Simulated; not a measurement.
# Co4Mn2, r2SCAN: a self-consistent calculation at fixed positions

Program: an electronic-structure code (development build), plane waves with its own PAW datasets. The cell is a known structure type with other elements put in, at an estimated volume. It was generated, and needn't be a real material.

## Input

Lengths are in Å, energies in eV and positions fractional. Keys for the starting density, mixing and convergence are left out.

```yaml
crystal:
  lattice:
    - [3.072876, 0.0, 0.0]
    - [0.0, 4.716609, 0.0]
    - [0.0, 0.0, 4.636204]
  atoms:
    - { symbol: Co, position: [0.0, 0.347, 0.258] }
    - { symbol: Co, position: [0.5, 0.153, 0.758] }
    - { symbol: Co, position: [0.0, 0.653, 0.742] }
    - { symbol: Co, position: [0.5, 0.847, 0.242] }
    - { symbol: Mn, position: [0.0, 0.0, 0.0] }
    - { symbol: Mn, position: [0.5, 0.5, 0.5] }
kpoints:
  mp_grid: { grid: [6, 4, 4], shift: [0.0, 0.5, 0.0] }
magnetization:
  spin_polarized: false
scf:
  occupations: { method: fermi_dirac }
  lower_state_search: "off"
hamiltonian:
  pseudopotentials: { kind: paw }
  xc: r2scan
basis:
  ecutwfc: 500
```

## Result

- Free energy: -28323.5394 eV per cell, -4720.5899 eV per atom (its zero depends on the PAW datasets)
- Energy extrapolated to zero smearing: -28323.4020 eV per cell
- Valence electrons: 98
- k-points at the start of the run: 24
- Spin: not polarised

Electrons near each atom are the smooth valence density's integral over a sphere (radii in Å: Co 1.39, Mn 1.40). The spheres may overlap, only waves up to 11 Å⁻¹ are summed, and the values aren't ionic charges.

| Atom | Electrons |
|---|---|
| Co 1 | 17.62 |
| Co 2 | 17.62 |
| Co 3 | 17.62 |
| Co 4 | 17.62 |
| Mn 5 | 16.82 |
| Mn 6 | 16.82 |

Long-wave Fourier components of the smooth valence density, as its integral over the cell times exp(-iG·r), in electrons:

| h k l | d, Å | Re | Im |
|---|---|---|---|
| 0 1 1 | 3.306 | 23.6 | 0.00 |
| 0 1 -1 | 3.306 | 23.6 | 0.00 |
| 1 1 0 | 2.575 | -7.69 | 0.00 |
| 1 -1 0 | 2.575 | -7.69 | 0.00 |
| 1 0 1 | 2.561 | 16.3 | 0.00 |
| 1 0 -1 | 2.561 | 16.3 | 0.00 |
| 0 2 0 | 2.358 | 2.46 | 0.00 |
| 0 0 2 | 2.318 | -25.6 | 0.00 |
| 1 1 1 | 2.251 | -34.5 | 0.00 |
| 1 1 -1 | 2.251 | 34.5 | 0.00 |
| 1 -1 1 | 2.251 | 34.5 | 0.00 |
| 1 -1 -1 | 2.251 | -34.5 | 0.00 |
| 0 2 1 | 2.102 | 37.5 | 0.00 |
| 0 2 -1 | 2.102 | -37.5 | 0.00 |

This state isn't known to be the ground state.
